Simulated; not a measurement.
# Ho3InN, PBEsol: a self-consistent calculation at fixed positions

Program: an electronic-structure code (development build), plane waves with its own PAW datasets. The cell is a known structure type with other elements put in, at an estimated volume. It was generated, and needn't be a real material.

## Input

Lengths are in Å, energies in eV and positions fractional. Keys for the starting density, mixing and convergence are left out.

```yaml
crystal:
  lattice:
    - [4.71158, 0.0, 0.0]
    - [0.0, 4.71158, 0.0]
    - [0.0, 0.0, 4.71158]
  atoms:
    - { symbol: Ho, position: [0.5, 0.5, 0.0] }
    - { symbol: Ho, position: [0.0, 0.5, 0.5] }
    - { symbol: Ho, position: [0.5, 0.0, 0.5] }
    - { symbol: In, position: [0.0, 0.0, 0.0] }
    - { symbol: "N", position: [0.5, 0.5, 0.5] }
kpoints:
  mp_grid: { grid: [4, 4, 4], shift: [0.5, 0.5, 0.5] }
magnetization:
  spin_polarized: false
scf:
  occupations: { method: methfessel_paxton, width: 0.0996 }
  lower_state_search: "off"
hamiltonian:
  pseudopotentials: { kind: paw }
  xc: pbesol
basis:
  ecutwfc: 420
```

## Result

- Free energy: -39524.9134 eV per cell, -7904.9827 eV per atom (its zero depends on the PAW datasets)
- Energy extrapolated to zero smearing: -39524.9047 eV per cell
- Valence electrons: 81
- k-points at the start of the run: 4
- Spin: not polarised

Electrons near each atom are the smooth valence density's integral over a sphere (radii in Å: Ho 1.40, In 1.40, N 1.02). The spheres may overlap, only waves up to 11 Å⁻¹ are summed, and the values aren't ionic charges.

| Atom | Electrons |
|---|---|
| Ho 1 | 19.12 |
| Ho 2 | 19.12 |
| Ho 3 | 19.12 |
| In 4 | 11.61 |
| N 5 | 4.87 |

Long-wave Fourier components of the smooth valence density, as its integral over the cell times exp(-iG·r), in electrons:

| h k l | d, Å | Re | Im |
|---|---|---|---|
| 0 0 1 | 4.712 | -11.2 | 0.00 |
| 0 1 0 | 4.712 | -11.2 | 0.00 |
| 1 0 0 | 4.712 | -11.2 | 0.00 |
| 0 1 1 | 3.332 | -2.48 | 0.00 |
| 0 1 -1 | 3.332 | -2.48 | 0.00 |
| 1 0 1 | 3.332 | -2.48 | 0.00 |
| 1 0 -1 | 3.332 | -2.48 | 0.00 |
| 1 1 0 | 3.332 | -2.48 | 0.00 |
| 1 -1 0 | 3.332 | -2.48 | 0.00 |
| 1 1 1 | 2.720 | 41.6 | 0.00 |
| 1 1 -1 | 2.720 | 41.6 | 0.00 |
| 1 -1 1 | 2.720 | 41.6 | 0.00 |
| 1 -1 -1 | 2.720 | 41.6 | 0.00 |
| 0 0 2 | 2.356 | 42.1 | 0.00 |

This state isn't known to be the ground state.
